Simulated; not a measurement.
# Sn2Sc2Pd4, a composed functional +U: a self-consistent calculation at fixed positions

Program: an electronic-structure code (development build), plane waves with its own PAW datasets. The cell is strained, with displaced atoms. It was generated, and needn't be a real material.

## Input

Lengths are in Å, energies in eV and positions fractional. Keys for the starting density, mixing and convergence are left out.

```yaml
crystal:
  lattice:
    - [-3.172744, 6.611138, 3.143741]
    - [3.259043, -0.020184, 3.270409]
    - [3.233127, 3.332894, 0.005732]
  atoms:
    - { symbol: Sn, position: [0.237816, 0.778139, 0.407847] }
    - { symbol: Sn, position: [0.762315, 0.286594, 0.425155] }
    - { symbol: Sc, position: [0.004742, 0.970236, 0.040405] }
    - { symbol: Sc, position: [0.566948, 0.49334, 0.905345] }
    - { symbol: Pd, position: [0.129506, 0.424213, 0.18715] }
    - { symbol: Pd, position: [0.612577, 0.82095, 0.300838] }
    - { symbol: Pd, position: [0.4239, 0.046506, 0.773307] }
    - { symbol: Pd, position: [0.877184, 0.513754, 0.736883] }
kpoints:
  mp_grid: { grid: [3, 5, 5], shift: [0.0, 0.0, 0.5] }
magnetization:
  spin_polarized: false
scf:
  occupations: { method: fermi_dirac }
  lower_state_search: "off"
hamiltonian:
  pseudopotentials: { kind: paw }
  xc: { exchange: r2scan, correlation: pbe }
  hubbard:
    projectors: all-electron-ortho-atomic
    sites: [{ species: Pd, l: d, u_eff: 1.57 }]
basis:
  ecutwfc: 500
```

## Result

- Free energy: -44301.1789 eV per cell, -5537.6474 eV per atom (its zero depends on the PAW datasets)
- Energy extrapolated to zero smearing: -44301.1229 eV per cell
- Valence electrons: 122
- k-points at the start of the run: 38
- Spin: not polarised

Electrons near each atom are the smooth valence density's integral over a sphere (radii in Å: Sn 1.40, Sc 1.40, Pd 1.40). The spheres may overlap, only waves up to 11 Å⁻¹ are summed, and the values aren't ionic charges.

| Atom | Electrons |
|---|---|
| Sn 1 | 12.46 |
| Sn 2 | 12.63 |
| Sc 3 | 9.68 |
| Sc 4 | 9.95 |
| Pd 5 | 17.53 |
| Pd 6 | 17.59 |
| Pd 7 | 17.57 |
| Pd 8 | 17.76 |

Eigenvalues of the Hubbard occupation matrices (for one spin):

- Pd 5 4d: 0.93 0.93 0.94 0.95 0.96
- Pd 6 4d: 0.93 0.94 0.94 0.95 0.95
- Pd 7 4d: 0.94 0.94 0.95 0.95 0.96
- Pd 8 4d: 0.93 0.93 0.94 0.95 0.95

Long-wave Fourier components of the smooth valence density, as the integral over the cell of the density times exp(-iG·r), in electrons:

| h k l | d, Å | Re | Im |
|---|---|---|---|
| 1 0 0 | 7.419 | -1.32 | 6.38 |
| 1 0 1 | 4.005 | -2.20 | -14.6 |
| 0 1 0 | 3.950 | -7.59 | 4.60 |
| 0 1 1 | 3.923 | 8.26 | -6.56 |
| 1 -1 0 | 3.808 | -24.1 | -2.39 |
| 1 1 1 | 3.777 | 4.44 | -1.40 |
| 0 0 1 | 3.766 | -1.53 | -5.83 |
| 2 0 0 | 3.709 | 2.81 | -8.26 |
| 2 0 1 | 3.324 | -18.0 | 10.8 |
| 1 1 0 | 3.235 | -15.1 | -16.0 |
| 1 -1 -1 | 3.224 | -16.8 | 6.00 |
| 2 -1 0 | 3.012 | 0.75 | 5.82 |
| 2 1 1 | 2.994 | 3.73 | 8.06 |
| 1 0 -1 | 2.948 | 9.52 | 0.80 |

This state isn't known to be the ground state.
